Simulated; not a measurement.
# Er4H4Rh, PBE: a self-consistent calculation at fixed positions

Program: an electronic-structure code (development build), plane waves with its own PAW datasets. The cell is a known structure type with other elements put in, at an estimated volume. It was generated, and needn't be a real material.

## Input

Lengths are in Å, energies in eV and positions fractional. Keys for the starting density, mixing and convergence are left out.

```yaml
crystal:
  lattice:
    - [0.0, 0.0, 4.81217626]
    - [3.7077043, -3.7077043, 2.40608863]
    - [3.7077043, 3.7077043, -2.40608863]
  atoms:
    - { symbol: Er, position: [0.211, 0.184, 0.606] }
    - { symbol: Er, position: [0.395, 0.394, 0.184] }
    - { symbol: Er, position: [0.789, 0.816, 0.394] }
    - { symbol: Er, position: [0.605, 0.606, 0.816] }
    - { symbol: H, position: [0.292, 0.774, 0.358] }
    - { symbol: H, position: [0.066, 0.642, 0.774] }
    - { symbol: H, position: [0.708, 0.226, 0.642] }
    - { symbol: H, position: [0.934, 0.358, 0.226] }
    - { symbol: Rh, position: [0.0, 0.0, 0.0] }
kpoints:
  mp_grid: { grid: [5, 4, 4], shift: [0.0, 0.0, 0.0] }
magnetization:
  spin_polarized: true
scf:
  occupations: { method: fermi_dirac }
hamiltonian:
  pseudopotentials: { kind: paw }
  xc: pbe
basis:
  ecutwfc: 420
```

## Result

- Free energy: -54817.6642 eV per cell, -6090.8516 eV per atom (its zero depends on the PAW datasets)
- Energy extrapolated to zero smearing: -54817.3655 eV per cell
- Valence electrons: 109
- k-points at the start of the run: 42
- Spin: collinear
- Total spin moment of the cell: about 10.0 μB

Electrons near each atom are the smooth valence density's integral over a sphere (radii in Å: Er 1.40, H 0.66, Rh 1.40). The spheres may overlap, only waves up to 11 Å⁻¹ are summed, and the values aren't ionic charges. The spin moments are the program's own, from other spheres that don't overlap.

| Atom | Electrons | Spin moment, μB |
|---|---|---|
| Er 1 | 20.04 | 2.45 |
| Er 2 | 20.04 | 2.45 |
| Er 3 | 20.04 | 2.45 |
| Er 4 | 20.04 | 2.45 |
| H 5 | 0.63 | 0.00 |
| H 6 | 0.63 | 0.00 |
| H 7 | 0.63 | 0.00 |
| H 8 | 0.63 | 0.00 |
| Rh 9 | 16.05 | 0.08 |

Long-wave Fourier components of the smooth valence density, as its integral over the cell times exp(-iG·r), in electrons:

| h k l | d, Å | Re | Im |
|---|---|---|---|
| 0 0 1 | 5.244 | -0.64 | 0.00 |
| 0 1 0 | 5.244 | -0.64 | 0.00 |
| 1 0 0 | 4.037 | -4.47 | 0.00 |
| 1 0 -1 | 4.037 | -4.47 | 0.00 |
| 1 1 0 | 4.037 | -4.47 | 0.00 |
| 1 1 -1 | 4.037 | -4.47 | 0.00 |
| 0 1 -1 | 3.708 | -8.31 | 0.00 |
| 0 1 1 | 3.708 | -8.31 | 0.00 |
| 1 0 1 | 2.731 | -3.08 | 0.00 |
| 1 0 -2 | 2.731 | 61.3 | 0.00 |
| 1 1 -2 | 2.731 | -3.08 | 0.00 |
| 1 1 1 | 2.731 | 61.3 | 0.00 |
| 1 2 0 | 2.731 | -3.08 | 0.00 |
| 1 2 -1 | 2.731 | 61.3 | 0.00 |

This state isn't known to be the ground state. An open f shell has many self-consistent states, and a run often ends in a higher one.
